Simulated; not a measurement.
# Cs2Pb2F6, r2SCAN: a self-consistent calculation at fixed positions

Program: an electronic-structure code (development build), plane waves with its own PAW datasets. The cell is a slab in vacuum. It was generated, and needn't be a real material.

## Input

Lengths are in Å, energies in eV and positions fractional. Keys for the starting density, mixing and convergence are left out.

```yaml
crystal:
  lattice:
    - [6.611553, 0.0, 0.0]
    - [3.156838, 5.82749, 0.0]
    - [0.0, 0.0, 21.36101315]
  atoms:
    - { symbol: Cs, position: [0.54766, 0.503166, 0.6020788] }
    - { symbol: Cs, position: [0.855296, 0.872562, 0.45557691] }
    - { symbol: Pb, position: [0.17627, 0.176934, 0.52700862] }
    - { symbol: Pb, position: [0.486598, 0.553076, 0.3979212] }
    - { symbol: F, position: [0.075932, 0.949406, 0.59773606] }
    - { symbol: F, position: [0.418863, 0.890764, 0.4355257] }
    - { symbol: F, position: [0.816461, 0.418445, 0.47426817] }
    - { symbol: F, position: [0.092903, 0.472951, 0.59806997] }
    - { symbol: F, position: [0.306493, 0.418182, 0.46595369] }
    - { symbol: F, position: [0.516799, 0.043095, 0.57512487] }
kpoints:
  mp_grid: { grid: [3, 3, 1], shift: [0.5, 0.5, 0.0] }
magnetization:
  spin_polarized: false
scf:
  occupations: { method: fermi_dirac }
  lower_state_search: "off"
hamiltonian:
  pseudopotentials: { kind: paw }
  xc: r2scan
efield:
  axis: 3
  dipole_correction: true
basis:
  ecutwfc: 500
```

## Result

- Free energy: -40077.5762 eV per cell, -4007.7576 eV per atom (its zero depends on the PAW datasets)
- Energy extrapolated to zero smearing: -40077.5637 eV per cell
- Valence electrons: 88
- k-points at the start of the run: 5
- Spin: not polarised

Electrons near each atom are the smooth valence density's integral over a sphere (radii in Å: Cs 1.40, Pb 1.40, F 0.96). The spheres may overlap, only waves up to 11 Å⁻¹ are summed, and the values aren't ionic charges.

| Atom | Electrons |
|---|---|
| Cs 1 | 6.67 |
| Cs 2 | 6.67 |
| Pb 3 | 11.82 |
| Pb 4 | 11.80 |
| F 5 | 6.63 |
| F 6 | 6.69 |
| F 7 | 6.66 |
| F 8 | 6.65 |
| F 9 | 6.67 |
| F 10 | 6.67 |

Long-wave Fourier components of the smooth valence density, as its integral over the cell times exp(-iG·r), in electrons:

| h k l | d, Å | Re | Im |
|---|---|---|---|
| 0 0 1 | 21.361 | -77.9 | 3.09 |
| 0 0 2 | 10.681 | 51.7 | -4.26 |
| 0 0 3 | 7.120 | -19.9 | 2.43 |
| 0 1 0 | 5.827 | -7.73 | -4.93 |
| 1 0 0 | 5.813 | -8.75 | -13.7 |
| 1 1 0 | 5.687 | 0.43 | -9.60 |
| 0 1 1 | 5.622 | 11.1 | 11.1 |
| 0 1 -1 | 5.622 | -0.25 | 0.71 |
| 1 0 1 | 5.609 | 9.73 | 21.4 |
| 1 0 -1 | 5.609 | 3.07 | 3.41 |
| 1 1 1 | 5.496 | 0.42 | 3.55 |
| 1 1 -1 | 5.496 | 3.57 | 14.2 |
| 0 0 4 | 5.340 | -6.43 | 2.10 |
| 0 1 2 | 5.116 | -9.78 | -17.4 |

This state isn't known to be the ground state.
